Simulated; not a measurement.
# Sr2Ni2O4N, a composed functional: a self-consistent calculation at fixed positions

Program: an electronic-structure code (development build), plane waves with its own PAW datasets. The cell is a crystal's, with a point defect. It was generated, and needn't be a real material.

## Input

Lengths are in Å, energies in eV and positions fractional. Keys for the starting density, mixing and convergence are left out.

```yaml
crystal:
  lattice:
    - [3.634178, -0.018244, -0.005015]
    - [1.858769, -8.414995, 0.013408]
    - [0.005483, 0.007617, -4.036816]
  atoms:
    - { symbol: Sr, position: [0.325899, 0.331465, 0.750022] }
    - { symbol: Sr, position: [0.676935, 0.662382, 0.243627] }
    - { symbol: Ni, position: [0.04652, 0.878987, 0.764792] }
    - { symbol: Ni, position: [0.943029, 0.119765, 0.236577] }
    - { symbol: O, position: [0.957071, 0.105152, 0.745712] }
    - { symbol: O, position: [0.052848, 0.88788, 0.244982] }
    - { symbol: O, position: [0.189214, 0.631567, 0.759741] }
    - { symbol: O, position: [0.802517, 0.366165, 0.22686] }
    - { symbol: "N", position: [0.38409, 0.987577, 0.032098] }
kpoints:
  mp_grid: { grid: [5, 2, 5], shift: [0.5, 0.0, 0.0] }
magnetization:
  spin_polarized: false
scf:
  occupations: { method: fermi_dirac }
  lower_state_search: "off"
hamiltonian:
  pseudopotentials: { kind: paw }
  xc: { exchange: r2scan, correlation: pbe }
basis:
  ecutwfc: 500
```

## Result

- Free energy: -21457.7564 eV per cell, -2384.1952 eV per atom (its zero depends on the PAW datasets)
- Energy extrapolated to zero smearing: -21457.6749 eV per cell
- Valence electrons: 85
- k-points at the start of the run: 26
- Spin: not polarised

Electrons near each atom are the smooth valence density's integral over a sphere (radii in Å: Sr 1.40, Ni 1.38, O 0.95, N 1.02). The spheres may overlap, only waves up to 11 Å⁻¹ are summed, and the values aren't ionic charges.

| Atom | Electrons |
|---|---|
| Sr 1 | 8.07 |
| Sr 2 | 8.07 |
| Ni 3 | 17.97 |
| Ni 4 | 17.99 |
| O 5 | 5.67 |
| O 6 | 5.66 |
| O 7 | 5.63 |
| O 8 | 5.63 |
| N 9 | 4.53 |

Long-wave Fourier components of the smooth valence density, as its integral over the cell times exp(-iG·r), in electrons:

| h k l | d, Å | Re | Im |
|---|---|---|---|
| 0 1 0 | 8.405 | 22.0 | 0.42 |
| 0 2 0 | 4.203 | 0.62 | 0.42 |
| 0 0 1 | 4.037 | 7.95 | -0.70 |
| 0 1 -1 | 3.644 | 16.1 | 1.00 |
| 0 1 1 | 3.634 | -6.68 | -0.11 |
| 1 1 0 | 3.559 | 31.3 | -1.71 |
| 1 0 0 | 3.545 | 32.3 | -1.70 |
| 1 2 0 | 3.063 | 12.9 | -2.17 |
| 1 -1 0 | 3.035 | 15.8 | -2.23 |
| 0 2 -1 | 2.917 | 19.8 | 1.72 |
| 0 2 1 | 2.906 | -13.8 | 0.45 |
| 0 3 0 | 2.802 | -2.24 | 0.84 |
| 1 1 1 | 2.672 | -21.8 | -2.46 |
| 1 0 1 | 2.668 | 20.4 | -0.43 |

This state isn't known to be the ground state.
